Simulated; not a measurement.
# Pd2YAl3, PBE with spin-orbit coupling: a self-consistent calculation at fixed positions

Program: an electronic-structure code (development build), plane waves with its own PAW datasets. The cell is a known structure type with other elements put in, then strained and with its atoms displaced. It was generated, and needn't be a real material.

## Input

Lengths are in Å, energies in eV and positions fractional. Keys for the starting density, mixing and convergence are left out.

```yaml
crystal:
  lattice:
    - [5.255287, 0.031139, -0.048396]
    - [-2.600676, 4.585761, -0.015115]
    - [-0.037137, -0.034833, 4.144112]
  atoms:
    - { symbol: Pd, position: [0.319842, 0.634627, 0.970029], spin: 1, spin_axis: [-0.00896, -0.0084, 0.99992] }
    - { symbol: Pd, position: [0.68672, 0.315456, 0.006805], spin: 1, spin_axis: [-0.00896, -0.0084, 0.99992] }
    - { symbol: "Y", position: [0.976534, 0.956344, 0.978567] }
    - { symbol: Al, position: [0.506456, 0.016921, 0.494516] }
    - { symbol: Al, position: [0.481407, 0.513166, 0.520959] }
    - { symbol: Al, position: [0.005018, 0.491093, 0.501587] }
kpoints:
  mp_grid: { grid: [4, 4, 4], shift: [0.5, 0.0, 0.5] }
magnetization:
  noncollinear: true
  spin_orbit: true
scf:
  occupations: { method: fermi_dirac }
hamiltonian:
  pseudopotentials: { kind: paw_fr }
  xc: pbe
basis:
  ecutwfc: 420
```

## Result

- Free energy: -19416.0304 eV per cell, -3236.0051 eV per atom (its zero depends on the PAW datasets)
- Energy extrapolated to zero smearing: -19415.9932 eV per cell
- Valence electrons: 56
- k-points at the start of the run: 64
- Spin: spinor wavefunctions, with every site's spin moment under 0.01 μB

Electrons near each atom are the smooth valence density's integral over a sphere (radii in Å: Pd 1.40, Y 1.40, Al 1.40). The spheres may overlap, only waves up to 11 Å⁻¹ are summed, and the values aren't ionic charges.

| Atom | Electrons |
|---|---|
| Pd 1 | 17.66 |
| Pd 2 | 17.58 |
| Y 3 | 8.89 |
| Al 4 | 2.43 |
| Al 5 | 2.57 |
| Al 6 | 2.58 |

Long-wave Fourier components of the smooth valence density, as its integral over the cell times exp(-iG·r), in electrons:

| h k l | d, Å | Re | Im |
|---|---|---|---|
| 0 1 0 | 4.601 | -9.90 | -0.52 |
| 1 0 0 | 4.586 | -5.94 | 1.21 |
| 1 -1 0 | 4.540 | -9.99 | 2.26 |
| 0 0 1 | 4.143 | 31.3 | 3.18 |
| 1 0 -1 | 3.112 | -6.16 | 1.37 |
| 0 1 -1 | 3.105 | -4.40 | 0.05 |
| 1 -1 -1 | 3.072 | -4.57 | 1.04 |
| 0 1 1 | 3.053 | -9.13 | -1.38 |
| 1 -1 1 | 3.049 | -9.30 | 1.58 |
| 1 0 1 | 3.038 | -1.34 | 1.13 |
| 1 1 0 | 2.662 | 24.3 | 4.72 |
| 1 -2 0 | 2.636 | 23.4 | -8.74 |
| 2 -1 0 | 2.627 | 24.1 | -4.01 |
| 0 2 0 | 2.300 | -4.03 | -0.47 |

This state isn't known to be the ground state.
